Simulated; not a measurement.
# H4O8S2, r2SCAN: a self-consistent calculation at fixed positions

Program: an electronic-structure code (development build), plane waves with its own PAW datasets. The cell is strained, with displaced atoms. It was generated, and needn't be a real material.

## Input

Lengths are in Å, energies in eV and positions fractional. Keys for the starting density, mixing and convergence are left out.

```yaml
crystal:
  lattice:
    - [4.029027, 2.550964, 0.077614]
    - [4.049537, -2.58409, 0.051968]
    - [-1.053732, -2.606415, -8.326608]
  atoms:
    - { symbol: H, position: [0.350969, 0.796568, 0.852314] }
    - { symbol: H, position: [0.851926, 0.514458, 0.647884] }
    - { symbol: H, position: [0.657582, 0.208893, 0.141535] }
    - { symbol: H, position: [0.171243, 0.480653, 0.350719] }
    - { symbol: O, position: [0.599107, 0.904325, 0.834864] }
    - { symbol: O, position: [0.763938, 0.207502, 0.674795] }
    - { symbol: O, position: [0.407993, 0.086991, 0.180219] }
    - { symbol: O, position: [0.26269, 0.755733, 0.345321] }
    - { symbol: S, position: [0.835672, 0.938483, 0.765737] }
    - { symbol: S, position: [0.150579, 0.086624, 0.248375] }
    - { symbol: O, position: [0.151312, 0.763105, 0.870206] }
    - { symbol: O, position: [0.88842, 0.704468, 0.62994] }
    - { symbol: O, position: [0.832821, 0.240891, 0.129476] }
    - { symbol: O, position: [0.100303, 0.319343, 0.376466] }
kpoints:
  mp_grid: { grid: [5, 4, 2], shift: [0.0, 0.5, 0.5] }
magnetization:
  spin_polarized: false
scf:
  occupations: { method: gaussian, width: 0.0179 }
  lower_state_search: "off"
hamiltonian:
  pseudopotentials: { kind: paw }
  xc: r2scan
basis:
  ecutwfc: 500
```

## Result

- Free energy: -6416.9733 eV per cell, -458.3552 eV per atom (its zero depends on the PAW datasets)
- Energy extrapolated to zero smearing: -6416.9733 eV per cell
- Valence electrons: 64
- k-points at the start of the run: 20
- Spin: not polarised

Electrons near each atom are the smooth valence density's integral over a sphere (radii in Å: H 0.66, O 0.95, S 1.32). The spheres may overlap, only waves up to 11 Å⁻¹ are summed, and the values aren't ionic charges.

| Atom | Electrons |
|---|---|
| H 1 | 0.77 |
| H 2 | 0.93 |
| H 3 | 1.08 |
| H 4 | 0.95 |
| O 5 | 5.94 |
| O 6 | 6.13 |
| O 7 | 5.88 |
| O 8 | 5.80 |
| S 9 | 10.64 |
| S 10 | 9.25 |
| O 11 | 6.22 |
| O 12 | 5.93 |
| O 13 | 6.23 |
| O 14 | 5.95 |

Long-wave Fourier components of the smooth valence density, as its integral over the cell times exp(-iG·r), in electrons:

| h k l | d, Å | Re | Im |
|---|---|---|---|
| 0 0 1 | 8.295 | -0.24 | 0.28 |
| 0 1 0 | 4.271 | 12.7 | 0.34 |
| 1 0 -1 | 4.254 | 11.7 | 0.10 |
| 0 0 2 | 4.148 | -18.9 | 1.72 |
| 0 1 1 | 4.129 | -6.94 | 1.20 |
| 1 0 0 | 4.081 | 8.75 | 0.89 |
| 1 1 0 | 3.998 | 0.62 | 0.98 |
| 1 1 -1 | 3.822 | 16.8 | -0.33 |
| 1 0 -2 | 3.546 | -18.4 | -0.80 |
| 0 1 -1 | 3.534 | 20.5 | -1.76 |
| 1 1 1 | 3.416 | -9.46 | 0.67 |
| 0 1 2 | 3.305 | -23.4 | 0.60 |
| 1 0 1 | 3.263 | -21.2 | 2.17 |
| 1 1 -2 | 3.109 | -0.78 | -0.21 |

This state isn't known to be the ground state.
